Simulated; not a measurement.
# Er4O4Tl2, r2SCAN: a self-consistent calculation at fixed positions

Program: an electronic-structure code (development build), plane waves with its own PAW datasets. The cell is a known structure type with other elements put in, at an estimated volume. It was generated, and needn't be a real material.

## Input

Lengths are in Å, energies in eV and positions fractional. Keys for the starting density, mixing and convergence are left out.

```yaml
crystal:
  lattice:
    - [7.470725, 0.0, 0.0]
    - [0.0, 7.470725, 0.0]
    - [0.0, 0.0, 3.500901]
  atoms:
    - { symbol: Er, position: [0.1692, 0.6692, 0.5] }
    - { symbol: Er, position: [0.3308, 0.1692, 0.5] }
    - { symbol: Er, position: [0.8308, 0.3308, 0.5] }
    - { symbol: Er, position: [0.6692, 0.8308, 0.5] }
    - { symbol: O, position: [0.3711, 0.8711, 0.0] }
    - { symbol: O, position: [0.1289, 0.3711, 0.0] }
    - { symbol: O, position: [0.6289, 0.1289, 0.0] }
    - { symbol: O, position: [0.8711, 0.6289, 0.0] }
    - { symbol: Tl, position: [0.0, 0.0, 0.0] }
    - { symbol: Tl, position: [0.5, 0.5, 0.0] }
kpoints:
  mp_grid: { grid: [3, 3, 5], shift: [0.0, 0.0, 0.0] }
magnetization:
  spin_polarized: false
scf:
  occupations: { method: cold, width: 0.0156 }
hamiltonian:
  pseudopotentials: { kind: paw }
  xc: r2scan
basis:
  ecutwfc: 500
```

## Result

- Free energy: -73583.3373 eV per cell, -7358.3337 eV per atom (its zero depends on the PAW datasets)
- Energy extrapolated to zero smearing: -73583.3362 eV per cell
- Valence electrons: 138
- k-points at the start of the run: 9
- Spin: not polarised

Electrons near each atom are the smooth valence density's integral over a sphere (radii in Å: Er 1.40, O 0.95, Tl 1.40). The spheres may overlap, only waves up to 11 Å⁻¹ are summed, and the values aren't ionic charges.

| Atom | Electrons |
|---|---|
| Er 1 | 19.87 |
| Er 2 | 19.87 |
| Er 3 | 19.87 |
| Er 4 | 19.87 |
| O 5 | 5.50 |
| O 6 | 5.50 |
| O 7 | 5.50 |
| O 8 | 5.50 |
| Tl 9 | 11.38 |
| Tl 10 | 11.38 |

Long-wave Fourier components of the smooth valence density, as its integral over the cell times exp(-iG·r), in electrons:

| h k l | d, Å | Re | Im |
|---|---|---|---|
| 1 1 0 | 5.283 | -7.53 | 0.00 |
| 1 -1 0 | 5.283 | -7.53 | 0.00 |
| 0 2 0 | 3.735 | -18.6 | 0.00 |
| 2 0 0 | 3.735 | -18.6 | 0.00 |
| 0 0 1 | 3.501 | -27.8 | 0.00 |
| 1 2 0 | 3.341 | -32.0 | 0.00 |
| 1 -2 0 | 3.341 | 32.0 | 0.00 |
| 2 1 0 | 3.341 | 32.0 | 0.00 |
| 2 -1 0 | 3.341 | -32.0 | 0.00 |
| 1 1 1 | 2.918 | 18.3 | 0.00 |
| 1 1 -1 | 2.918 | 18.3 | 0.00 |
| 1 -1 1 | 2.918 | 18.3 | 0.00 |
| 1 -1 -1 | 2.918 | 18.3 | 0.00 |
| 2 2 0 | 2.641 | 27.0 | 0.00 |

This state isn't known to be the ground state.
